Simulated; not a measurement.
# Cs4Si2C4, PBE: a self-consistent calculation at fixed positions

Program: an electronic-structure code (development build), plane waves with its own PAW datasets. The cell is a known structure type with other elements put in, then strained and with its atoms displaced. It was generated, and needn't be a real material.

## Input

Lengths are in Å, energies in eV and positions fractional. Keys for the starting density, mixing and convergence are left out.

```yaml
crystal:
  lattice:
    - [-0.008399, 0.001802, 5.933805]
    - [6.755156, -3.57806, 2.956243]
    - [6.757521, 3.566637, -2.975392]
  atoms:
    - { symbol: Cs, position: [0.296173, 0.026486, 0.708601] }
    - { symbol: Cs, position: [0.690219, 0.954923, 0.35561] }
    - { symbol: Cs, position: [0.177862, 0.661005, 0.033812] }
    - { symbol: Cs, position: [0.862102, 0.323029, 0.989731] }
    - { symbol: Si, position: [0.272341, 0.453116, 0.509614] }
    - { symbol: Si, position: [0.692051, 0.529416, 0.482905] }
    - { symbol: C, position: [0.384654, 0.740961, 0.450833] }
    - { symbol: C, position: [0.633475, 0.247902, 0.58734] }
    - { symbol: C, position: [0.112545, 0.447586, 0.749943] }
    - { symbol: C, position: [0.853114, 0.584915, 0.24209] }
kpoints:
  mp_grid: { grid: [4, 3, 3], shift: [0.0, 0.0, 0.5] }
magnetization:
  spin_polarized: false
scf:
  occupations: { method: fermi_dirac }
  lower_state_search: "off"
hamiltonian:
  pseudopotentials: { kind: paw }
  xc: pbe
basis:
  ecutwfc: 420
```

## Result

- Free energy: -24946.1207 eV per cell, -2494.6121 eV per atom (its zero depends on the PAW datasets)
- Energy extrapolated to zero smearing: -24945.9610 eV per cell
- Valence electrons: 60
- k-points at the start of the run: 19
- Spin: not polarised

Electrons near each atom are the smooth valence density's integral over a sphere (radii in Å: Cs 1.40, Si 1.40, C 1.06). The spheres may overlap, only waves up to 11 Å⁻¹ are summed, and the values aren't ionic charges.

| Atom | Electrons |
|---|---|
| Cs 1 | 6.71 |
| Cs 2 | 6.70 |
| Cs 3 | 6.71 |
| Cs 4 | 6.70 |
| Si 5 | 3.46 |
| Si 6 | 3.47 |
| C 7 | 3.43 |
| C 8 | 3.48 |
| C 9 | 3.23 |
| C 10 | 3.29 |

Long-wave Fourier components of the smooth valence density, as its integral over the cell times exp(-iG·r), in electrons:

| h k l | d, Å | Re | Im |
|---|---|---|---|
| 0 1 1 | 6.756 | 3.95 | 0.57 |
| 0 1 0 | 6.322 | -5.99 | 0.82 |
| 0 0 1 | 6.313 | -4.98 | 0.90 |
| 1 0 -1 | 5.439 | 2.25 | -2.41 |
| 1 1 0 | 5.427 | -2.13 | -1.24 |
| 1 0 0 | 4.567 | 1.04 | -0.22 |
| 1 1 -1 | 4.564 | -1.54 | -1.96 |
| 0 2 1 | 3.813 | -7.78 | -0.07 |
| 0 1 2 | 3.808 | -10.7 | 2.78 |
| 1 -1 -1 | 3.789 | -9.55 | 0.61 |
| 1 0 -2 | 3.784 | 3.60 | 2.37 |
| 1 2 0 | 3.780 | -4.07 | -1.09 |
| 1 1 1 | 3.778 | 5.27 | -0.94 |
| 1 -1 -2 | 3.593 | 2.30 | 3.27 |

This state isn't known to be the ground state.
